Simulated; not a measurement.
# Rh4Sn2Se10, r2SCAN: a self-consistent calculation at fixed positions

Program: an electronic-structure code (development build), plane waves with its own PAW datasets. The cell is a known structure type with other elements put in, then strained and with its atoms displaced. It was generated, and needn't be a real material.

## Input

Lengths are in Å, energies in eV and positions fractional. Keys for the starting density, mixing and convergence are left out.

```yaml
crystal:
  lattice:
    - [7.782094, 0.051615, 0.014348]
    - [0.074024, 10.841685, 0.026585]
    - [0.007241, 0.009355, 3.834452]
  atoms:
    - { symbol: Rh, position: [0.430266, 0.165916, 0.501187] }
    - { symbol: Rh, position: [0.569075, 0.830859, 0.51223] }
    - { symbol: Rh, position: [0.922358, 0.326421, 0.50344] }
    - { symbol: Rh, position: [0.06292, 0.670802, 0.483603] }
    - { symbol: Sn, position: [0.999701, 0.998341, 0.998227] }
    - { symbol: Sn, position: [0.493918, 0.497137, 0.996753] }
    - { symbol: Se, position: [0.81628, 0.071335, 0.507417] }
    - { symbol: Se, position: [0.189821, 0.923428, 0.499869] }
    - { symbol: Se, position: [0.310005, 0.428431, 0.498143] }
    - { symbol: Se, position: [0.692607, 0.581172, 0.488397] }
    - { symbol: Se, position: [0.150408, 0.198775, 0.995358] }
    - { symbol: Se, position: [0.851518, 0.803077, 0.983514] }
    - { symbol: Se, position: [0.64594, 0.29684, 0.976895] }
    - { symbol: Se, position: [0.356149, 0.698581, 0.001879] }
    - { symbol: Se, position: [0.510719, 0.005319, 0.989232] }
    - { symbol: Se, position: [0.006841, 0.496115, 0.987347] }
kpoints:
  mp_grid: { grid: [3, 2, 5], shift: [0.0, 0.5, 0.5] }
magnetization:
  spin_polarized: false
scf:
  occupations: { method: fermi_dirac, width: 0.0428 }
  lower_state_search: "off"
hamiltonian:
  pseudopotentials: { kind: paw }
  xc: r2scan
basis:
  ecutwfc: 500
```

## Result

- Free energy: -92514.1589 eV per cell, -5782.1349 eV per atom (its zero depends on the PAW datasets)
- Energy extrapolated to zero smearing: -92514.1081 eV per cell
- Valence electrons: 256
- k-points at the start of the run: 15
- Spin: not polarised

Electrons near each atom are the smooth valence density's integral over a sphere (radii in Å: Rh 1.40, Sn 1.40, Se 1.40). The spheres may overlap, only waves up to 11 Å⁻¹ are summed, and the values aren't ionic charges.

| Atom | Electrons |
|---|---|
| Rh 1 | 15.88 |
| Rh 2 | 15.85 |
| Rh 3 | 15.83 |
| Rh 4 | 15.84 |
| Sn 5 | 12.69 |
| Sn 6 | 12.64 |
| Se 7 | 15.12 |
| Se 8 | 15.07 |
| Se 9 | 15.11 |
| Se 10 | 15.00 |
| Se 11 | 14.94 |
| Se 12 | 14.98 |
| Se 13 | 14.98 |
| Se 14 | 14.98 |
| Se 15 | 14.89 |
| Se 16 | 14.85 |

Long-wave Fourier components of the smooth valence density, as its integral over the cell times exp(-iG·r), in electrons:

| h k l | d, Å | Re | Im |
|---|---|---|---|
| 0 1 0 | 10.841 | 1.61 | 0.12 |
| 1 0 0 | 7.782 | 0.03 | 1.04 |
| 1 1 0 | 6.362 | -1.65 | 2.62 |
| 1 -1 0 | 6.282 | -0.62 | 1.59 |
| 0 2 0 | 5.420 | 7.39 | -1.01 |
| 1 2 0 | 4.476 | -4.45 | -0.30 |
| 1 -2 0 | 4.420 | 5.15 | -3.47 |
| 2 0 0 | 3.891 | 27.0 | 0.74 |
| 0 0 1 | 3.834 | -6.62 | 5.00 |
| 2 1 0 | 3.678 | 4.63 | -1.24 |
| 2 -1 0 | 3.647 | -3.21 | -1.90 |
| 0 1 1 | 3.620 | 1.85 | 0.46 |
| 0 3 0 | 3.614 | 0.16 | -0.76 |
| 0 1 -1 | 3.609 | -2.62 | -3.95 |

This state isn't known to be the ground state.
